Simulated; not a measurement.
# Fe2P2, PBE +U: a self-consistent calculation at fixed positions

Program: an electronic-structure code (development build), plane waves with its own PAW datasets. The cell is a known structure type with other elements put in, at an estimated volume. It was generated, and needn't be a real material.

## Input

Lengths are in Å, energies in eV and positions fractional. Keys for the starting density, mixing and convergence are left out.

```yaml
crystal:
  lattice:
    - [2.78174791, 2.78174791, 0.0]
    - [-2.78174791, 2.78174791, 0.0]
    - [0.0, 0.0, 5.56349582]
  atoms:
    - { symbol: Fe, position: [0.0, 0.0, 0.0], spin: 5.0 }
    - { symbol: Fe, position: [0.5, 0.5, 0.5], spin: 5.0 }
    - { symbol: P, position: [0.5, 0.0, 0.25] }
    - { symbol: P, position: [0.0, 0.5, 0.75] }
kpoints:
  mp_grid: { grid: [5, 5, 3], shift: [0.5, 0.5, 0.5] }
magnetization:
  spin_polarized: true
scf:
  occupations: { method: fermi_dirac, width: 0.0557 }
hamiltonian:
  pseudopotentials: { kind: paw }
  xc: pbe
  hubbard:
    projectors: all-electron-ortho-atomic
    sites: [{ species: Fe, l: d, u_eff: 2.35 }]
basis:
  ecutwfc: 420
```

## Result

- Free energy: -10468.4739 eV per cell, -2617.1185 eV per atom (its zero depends on the PAW datasets)
- Energy extrapolated to zero smearing: -10468.4669 eV per cell
- Valence electrons: 42
- k-points at the start of the run: 38 (the crystal's symmetry wasn't imposed)
- Spin: collinear
- Total spin moment of the cell: about 0.0 μB

Electrons near each atom are the smooth valence density's integral over a sphere (radii in Å: Fe 1.40, P 1.39). The spheres may overlap, only waves up to 11 Å⁻¹ are summed, and the values aren't ionic charges. The spin moments are the program's own, from other spheres that don't overlap.

| Atom | Electrons | Spin moment, μB |
|---|---|---|
| Fe 1 | 15.27 | -3.33 |
| Fe 2 | 15.27 | 3.33 |
| P 3 | 4.55 | 0.00 |
| P 4 | 4.55 | 0.00 |

Long-wave Fourier components of the smooth valence density, as the integral over the cell of the density times exp(-iG·r), in electrons:

| h k l | d, Å | Re | Im |
|---|---|---|---|
| 0 1 1 | 3.212 | 23.4 | -4.11 |
| 0 1 -1 | 3.212 | 23.4 | 4.11 |
| 1 0 1 | 3.212 | 23.4 | 4.11 |
| 1 0 -1 | 3.212 | 23.4 | -4.11 |
| 0 0 2 | 2.782 | 18.7 | 0.00 |
| 1 1 0 | 2.782 | 18.6 | 0.00 |
| 1 -1 0 | 2.782 | 18.6 | 0.00 |
| 0 2 0 | 1.967 | 17.0 | 0.00 |
| 1 1 2 | 1.967 | 17.1 | 0.00 |
| 1 1 -2 | 1.967 | 17.1 | 0.00 |
| 1 -1 2 | 1.967 | 17.1 | 0.00 |
| 1 -1 -2 | 1.967 | 17.1 | 0.00 |
| 2 0 0 | 1.967 | 17.0 | 0.00 |
| 0 1 3 | 1.677 | 13.8 | -0.22 |

This state isn't known to be the ground state.
